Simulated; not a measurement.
# Li5Sn2, r2SCAN: a self-consistent calculation at fixed positions

Program: an electronic-structure code (development build), plane waves with its own PAW datasets. The cell is a known structure type with other elements put in, then strained and with its atoms displaced. It was generated, and needn't be a real material.

## Input

Lengths are in Å, energies in eV and positions fractional. Keys for the starting density, mixing and convergence are left out.

```yaml
crystal:
  lattice:
    - [2.310241, 4.005466, -0.003463]
    - [-2.341989, 4.023796, -0.072346]
    - [0.1099, -2.739527, 6.596701]
  atoms:
    - { symbol: Li, position: [0.188391, 0.276269, 0.607486] }
    - { symbol: Li, position: [0.828673, 0.797915, 0.391631] }
    - { symbol: Sn, position: [0.03919, 0.096569, 0.235991] }
    - { symbol: Sn, position: [0.921493, 0.915605, 0.729795] }
    - { symbol: Li, position: [0.477102, 0.527848, 0.488545] }
    - { symbol: Li, position: [0.356456, 0.373761, 0.07786] }
    - { symbol: Li, position: [0.606455, 0.646994, 0.902459] }
kpoints:
  mp_grid: { grid: [5, 5, 3], shift: [0.0, 0.0, 0.5] }
magnetization:
  spin_polarized: false
scf:
  occupations: { method: cold, width: 0.0454 }
  lower_state_search: "off"
hamiltonian:
  pseudopotentials: { kind: paw }
  xc: r2scan
basis:
  ecutwfc: 500
```

## Result

- Free energy: -13104.7534 eV per cell, -1872.1076 eV per atom (its zero depends on the PAW datasets)
- Energy extrapolated to zero smearing: -13104.7532 eV per cell
- Valence electrons: 43
- k-points at the start of the run: 38
- Spin: not polarised

Electrons near each atom are the smooth valence density's integral over a sphere (radii in Å: Li 1.40, Sn 1.40). The spheres may overlap, only waves up to 11 Å⁻¹ are summed, and the values aren't ionic charges.

| Atom | Electrons |
|---|---|
| Li 1 | 2.98 |
| Li 2 | 3.10 |
| Sn 3 | 12.30 |
| Sn 4 | 12.36 |
| Li 5 | 2.67 |
| Li 6 | 2.62 |
| Li 7 | 2.60 |

Long-wave Fourier components of the smooth valence density, as its integral over the cell times exp(-iG·r), in electrons:

| h k l | d, Å | Re | Im |
|---|---|---|---|
| 0 0 1 | 6.568 | -2.77 | 0.02 |
| 1 1 -1 | 3.948 | 12.9 | -0.59 |
| 1 0 0 | 3.943 | 15.2 | 1.54 |
| 0 1 0 | 3.928 | 12.2 | -0.14 |
| 0 1 -1 | 3.783 | 8.65 | -1.24 |
| 1 0 -1 | 3.694 | 3.93 | 0.41 |
| 1 1 0 | 3.693 | 9.56 | 1.94 |
| 0 0 2 | 3.284 | -12.9 | -3.32 |
| 1 1 -2 | 3.141 | -11.1 | 0.97 |
| 1 0 1 | 3.136 | -7.16 | -1.76 |
| 0 1 1 | 3.070 | -8.83 | -1.32 |
| 0 1 -2 | 2.871 | -9.95 | 2.85 |
| 1 0 -2 | 2.789 | -11.5 | 1.11 |
| 1 1 1 | 2.786 | -8.95 | -3.27 |

This state isn't known to be the ground state.
